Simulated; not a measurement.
# Co2Ti2N6, a composed functional: a self-consistent calculation at fixed positions

Program: an electronic-structure code (development build), plane waves with its own PAW datasets. The cell is a known structure type with other elements put in, at an estimated volume. It was generated, and needn't be a real material.

## Input

Lengths are in Å, energies in eV and positions fractional. Keys for the starting density, mixing and convergence are left out.

```yaml
crystal:
  lattice:
    - [2.340563, -1.630979, -4.176583]
    - [0.0, 2.852766, -4.176583]
    - [3.12441, 1.630979, 4.176583]
  atoms:
    - { symbol: Co, position: [0.353, 0.353, 0.059] }
    - { symbol: Co, position: [0.647, 0.647, 0.941] }
    - { symbol: Ti, position: [0.142, 0.142, 0.426] }
    - { symbol: Ti, position: [0.858, 0.858, 0.574] }
    - { symbol: "N", position: [0.555, 0.945, 0.75] }
    - { symbol: "N", position: [0.25, 0.555, 0.75] }
    - { symbol: "N", position: [0.945, 0.25, 0.75] }
    - { symbol: "N", position: [0.445, 0.055, 0.25] }
    - { symbol: "N", position: [0.75, 0.445, 0.25] }
    - { symbol: "N", position: [0.055, 0.75, 0.25] }
kpoints:
  mp_grid: { grid: [3, 3, 2], shift: [0, 0, 0] }
magnetization:
  spin_polarized: false
scf:
  occupations: { method: gaussian, width: 0.0109 }
hamiltonian:
  pseudopotentials: { kind: paw }
  xc:
    exchange: pbe
    correlation: pbe
    exx: { coeff: 0.455, omega: 0.333 }
basis:
  ecutwfc: 420
```

## Result

The hybrid ran on the mesh above. Its free energy and density were then corrected to a 4×4×4 mesh, by adding the change that a PBE run showed between the two meshes.

- Free energy: -17542.1089 eV per cell, -1754.2109 eV per atom (its zero depends on the PAW datasets)
- Valence electrons: 88
- k-points at the start of the run: 10
- Spin: not polarised

Electrons near each atom are the smooth valence density's integral over a sphere (radii in Å: Co 1.39, Ti 1.40, N 1.02). The spheres may overlap, only waves up to 11 Å⁻¹ are summed, and the values aren't ionic charges.

| Atom | Electrons |
|---|---|
| Co 1 | 17.15 |
| Co 2 | 17.15 |
| Ti 3 | 11.73 |
| Ti 4 | 11.73 |
| N 5 | 4.83 |
| N 6 | 4.83 |
| N 7 | 4.84 |
| N 8 | 4.83 |
| N 9 | 4.83 |
| N 10 | 4.84 |

Long-wave Fourier components of the smooth valence density, as its integral over the cell times exp(-iG·r), in electrons:

| h k l | d, Å | Re | Im |
|---|---|---|---|
| 0 0 1 | 4.619 | 10.6 | 0.00 |
| 1 1 -1 | 4.177 | -6.10 | 0.00 |
| 0 1 0 | 4.177 | -6.10 | 0.00 |
| 1 0 0 | 4.177 | -6.06 | 0.00 |
| 1 1 0 | 3.703 | -13.4 | 0.00 |
| 0 1 -1 | 3.703 | -13.4 | 0.00 |
| 1 0 -1 | 3.703 | -13.4 | 0.00 |
| 1 1 -2 | 2.717 | -30.1 | 0.00 |
| 0 1 1 | 2.717 | -30.1 | 0.00 |
| 1 0 1 | 2.717 | -30.1 | 0.00 |
| 1 2 -1 | 2.529 | 26.6 | 0.00 |
| 1 -1 0 | 2.529 | 26.6 | 0.00 |
| 2 1 -1 | 2.529 | 26.6 | 0.00 |
| 0 1 -2 | 2.342 | -0.84 | 0.00 |

This state isn't known to be the ground state.
